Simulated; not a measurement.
# Ni4O8Zn2, PBE: a self-consistent calculation at fixed positions

Program: an electronic-structure code (development build), plane waves with its own PAW datasets. The cell is a slab in vacuum. It was generated, and needn't be a real material.

## Input

Lengths are in Å, energies in eV and positions fractional. Keys for the starting density, mixing and convergence are left out.

```yaml
crystal:
  lattice:
    - [8.298062, 0.0, 0.0]
    - [-0.070482, 5.877084, 0.0]
    - [0.0, 0.0, 11.260624]
  atoms:
    - { symbol: Ni, position: [0.732216, 0.370983, 0.07506] }
    - { symbol: Ni, position: [0.499028, 0.138623, 0.2044] }
    - { symbol: Ni, position: [0.983606, 0.619866, 0.205424] }
    - { symbol: Ni, position: [0.720496, 0.863079, 0.057249] }
    - { symbol: O, position: [0.4521, 0.880264, 0.057886] }
    - { symbol: O, position: [0.720675, 0.599273, 0.196735] }
    - { symbol: O, position: [0.731805, 0.097497, 0.189063] }
    - { symbol: O, position: [0.988807, 0.40091, 0.049621] }
    - { symbol: O, position: [0.233184, 0.635461, 0.207296] }
    - { symbol: O, position: [0.009737, 0.839341, 0.078142] }
    - { symbol: O, position: [0.512956, 0.336715, 0.082789] }
    - { symbol: O, position: [0.275664, 0.161308, 0.191715] }
    - { symbol: Zn, position: [0.11195, 0.076589, 0.060685] }
    - { symbol: Zn, position: [0.364196, 0.618949, 0.071655] }
kpoints:
  mp_grid: { grid: [2, 3, 1], shift: [0.0, 0.5, 0.0] }
magnetization:
  spin_polarized: false
scf:
  occupations: { method: fermi_dirac }
  lower_state_search: "off"
hamiltonian:
  pseudopotentials: { kind: paw }
  xc: pbe
basis:
  ecutwfc: 420
```

## Result

- Free energy: -34515.5934 eV per cell, -2465.3995 eV per atom (its zero depends on the PAW datasets)
- Energy extrapolated to zero smearing: -34515.2919 eV per cell
- Valence electrons: 144
- k-points at the start of the run: 4
- Spin: not polarised

Electrons near each atom are the smooth valence density's integral over a sphere (radii in Å: Ni 1.38, O 0.95, Zn 1.40). The spheres may overlap, only waves up to 11 Å⁻¹ are summed, and the values aren't ionic charges.

| Atom | Electrons |
|---|---|
| Ni 1 | 17.79 |
| Ni 2 | 17.91 |
| Ni 3 | 17.23 |
| Ni 4 | 17.07 |
| O 5 | 5.57 |
| O 6 | 5.42 |
| O 7 | 5.47 |
| O 8 | 5.40 |
| O 9 | 5.42 |
| O 10 | 5.67 |
| O 11 | 5.61 |
| O 12 | 5.43 |
| Zn 13 | 12.01 |
| Zn 14 | 12.08 |

Long-wave Fourier components of the smooth valence density, as its integral over the cell times exp(-iG·r), in electrons:

| h k l | d, Å | Re | Im |
|---|---|---|---|
| 0 0 1 | 11.261 | 92.2 | -89.1 |
| 1 0 0 | 8.297 | -5.74 | 18.4 |
| 1 0 1 | 6.680 | 4.31 | 20.3 |
| 1 0 -1 | 6.680 | -11.7 | 11.9 |
| 0 1 0 | 5.877 | -1.46 | 1.63 |
| 0 0 2 | 5.630 | 5.76 | -87.3 |
| 0 1 1 | 5.210 | 0.28 | 5.68 |
| 0 1 -1 | 5.210 | 2.22 | -1.01 |
| 1 -1 0 | 4.823 | -15.7 | -20.4 |
| 1 1 0 | 4.769 | -11.5 | 13.9 |
| 1 0 2 | 4.659 | 13.5 | 15.0 |
| 1 0 -2 | 4.659 | -12.8 | 4.74 |
| 1 -1 1 | 4.434 | -24.3 | 14.8 |
| 1 -1 -1 | 4.434 | 21.8 | -20.1 |

This state isn't known to be the ground state.
